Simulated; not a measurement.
# Y2F8Ta2, r2SCAN: a self-consistent calculation at fixed positions

Program: an electronic-structure code (development build), plane waves with its own PAW datasets. The cell is a known structure type with other elements put in, at an estimated volume. It was generated, and needn't be a real material.

## Input

Lengths are in Å, energies in eV and positions fractional. Keys for the starting density, mixing and convergence are left out.

```yaml
crystal:
  lattice:
    - [5.600114, 0.0, 0.0]
    - [0.0, 5.761838, 0.0]
    - [-0.60689, 0.0, 5.368255]
  atoms:
    - { symbol: "Y", position: [0.25, 0.7658, 0.0] }
    - { symbol: "Y", position: [0.75, 0.2342, 0.0] }
    - { symbol: F, position: [0.489, 0.434, 0.268] }
    - { symbol: F, position: [0.011, 0.434, 0.732] }
    - { symbol: F, position: [0.511, 0.566, 0.732] }
    - { symbol: F, position: [0.989, 0.566, 0.268] }
    - { symbol: Ta, position: [0.25, 0.3056, 0.5] }
    - { symbol: Ta, position: [0.75, 0.6944, 0.5] }
    - { symbol: F, position: [0.102, 0.084, 0.252] }
    - { symbol: F, position: [0.398, 0.084, 0.748] }
    - { symbol: F, position: [0.898, 0.916, 0.748] }
    - { symbol: F, position: [0.602, 0.916, 0.252] }
kpoints:
  mp_grid: { grid: [3, 3, 4], shift: [0.5, 0.5, 0.5] }
magnetization:
  spin_polarized: false
scf:
  occupations: { method: fermi_dirac }
  lower_state_search: "off"
hamiltonian:
  pseudopotentials: { kind: paw }
  xc: r2scan
basis:
  ecutwfc: 500
```

## Result

- Free energy: -34089.6933 eV per cell, -2840.8078 eV per atom (its zero depends on the PAW datasets)
- Energy extrapolated to zero smearing: -34089.4980 eV per cell
- Valence electrons: 104
- k-points at the start of the run: 12
- Spin: not polarised

Electrons near each atom are the smooth valence density's integral over a sphere (radii in Å: Y 1.40, F 0.96, Ta 1.40). The spheres may overlap, only waves up to 11 Å⁻¹ are summed, and the values aren't ionic charges.

| Atom | Electrons |
|---|---|
| Y 1 | 8.78 |
| Y 2 | 8.78 |
| F 3 | 6.78 |
| F 4 | 6.78 |
| F 5 | 6.78 |
| F 6 | 6.78 |
| Ta 7 | 11.53 |
| Ta 8 | 11.53 |
| F 9 | 6.80 |
| F 10 | 6.80 |
| F 11 | 6.80 |
| F 12 | 6.80 |

Long-wave Fourier components of the smooth valence density, as its integral over the cell times exp(-iG·r), in electrons:

| h k l | d, Å | Re | Im |
|---|---|---|---|
| 0 1 0 | 5.762 | -6.87 | 0.00 |
| 0 0 1 | 5.368 | -7.40 | 0.00 |
| 1 1 0 | 4.003 | -10.2 | 0.00 |
| 1 -1 0 | 4.003 | 10.2 | 0.00 |
| 0 1 1 | 3.928 | 9.42 | 0.00 |
| 0 1 -1 | 3.928 | 9.42 | 0.00 |
| 1 1 -1 | 3.341 | 25.6 | 0.00 |
| 1 -1 -1 | 3.341 | -25.6 | 0.00 |
| 1 1 1 | 3.091 | 23.2 | 0.00 |
| 1 -1 1 | 3.091 | -23.2 | 0.00 |
| 0 2 0 | 2.881 | 5.22 | 0.00 |
| 2 0 0 | 2.782 | 4.88 | 0.00 |
| 0 0 2 | 2.684 | -19.3 | 0.00 |
| 2 0 -1 | 2.592 | 16.4 | 0.00 |

This state isn't known to be the ground state.
